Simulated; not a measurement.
# BaTiO3, a composed functional: a self-consistent calculation at fixed positions

Program: an electronic-structure code (development build), plane waves with its own PAW datasets. The cell matches entry 9014492 of the Crystallography Open Database, at 0.985 times its volume per atom.

## Input

Lengths are in Å, energies in eV and positions fractional. Keys for the starting density, mixing and convergence are left out.

```yaml
crystal:
  lattice:
    - [-3.96237183, 0.0, 0.0]
    - [0.0, -2.82269747, 2.83269592]
    - [0.0, 2.82269747, 2.83269592]
  atoms:
    - { symbol: Ba, position: [0.0, 0.0, 0.0] }
    - { symbol: Ti, position: [0.5, 0.517, 0.517], spin: 1.0 }
    - { symbol: O, position: [0.0, 0.489, 0.489] }
    - { symbol: O, position: [0.5, 0.99233, 0.50453] }
    - { symbol: O, position: [0.5, 0.50453, 0.99233] }
kpoints:
  mp_grid: { grid: [3, 3, 3], shift: [0, 0, 0] }
magnetization:
  spin_polarized: true
scf:
  occupations: { method: fermi_dirac }
hamiltonian:
  pseudopotentials: { kind: paw }
  xc:
    exchange: pbe
    correlation: pbe
    exx: { coeff: 0.309, omega: 0.181 }
basis:
  ecutwfc: 420
```

## Result

The hybrid ran on the mesh above. Its free energy and density were then corrected to a 5×5×5 mesh, by adding the change that a PBE run showed between the two meshes.

- Free energy: -10164.5060 eV per cell, -2032.9012 eV per atom (its zero depends on the PAW datasets)
- Valence electrons: 40
- k-points at the start of the run: 8
- Spin: collinear, with every site's spin moment under 0.01 μB

Electrons near each atom are the smooth valence density's integral over a sphere (radii in Å: Ba 1.40, Ti 1.40, O 0.95). The spheres may overlap, only waves up to 11 Å⁻¹ are summed, and the values aren't ionic charges.

| Atom | Electrons |
|---|---|
| Ba 1 | 7.44 |
| Ti 2 | 11.72 |
| O 3 | 5.77 |
| O 4 | 5.77 |
| O 5 | 5.77 |

Long-wave Fourier components of the smooth valence density, as its integral over the cell times exp(-iG·r), in electrons:

| h k l | d, Å | Re | Im |
|---|---|---|---|
| 0 0 1 | 3.999 | -8.42 | 0.97 |
| 0 1 0 | 3.999 | -8.42 | 0.97 |
| 1 0 0 | 3.962 | -8.46 | 0.00 |
| 0 1 1 | 2.833 | 5.22 | -1.04 |
| 0 1 -1 | 2.823 | 5.42 | 0.00 |
| 1 0 1 | 2.815 | 5.33 | -1.37 |
| 1 0 -1 | 2.815 | 5.33 | 1.37 |
| 1 1 0 | 2.815 | 5.33 | -1.37 |
| 1 -1 0 | 2.815 | 5.33 | 1.37 |
| 1 1 1 | 2.304 | 7.24 | 1.86 |
| 1 -1 -1 | 2.304 | 7.24 | -1.86 |
| 1 1 -1 | 2.299 | 7.10 | 0.00 |
| 1 -1 1 | 2.299 | 7.10 | 0.00 |
| 0 0 2 | 2.000 | 14.6 | -0.43 |

This state isn't known to be the ground state.
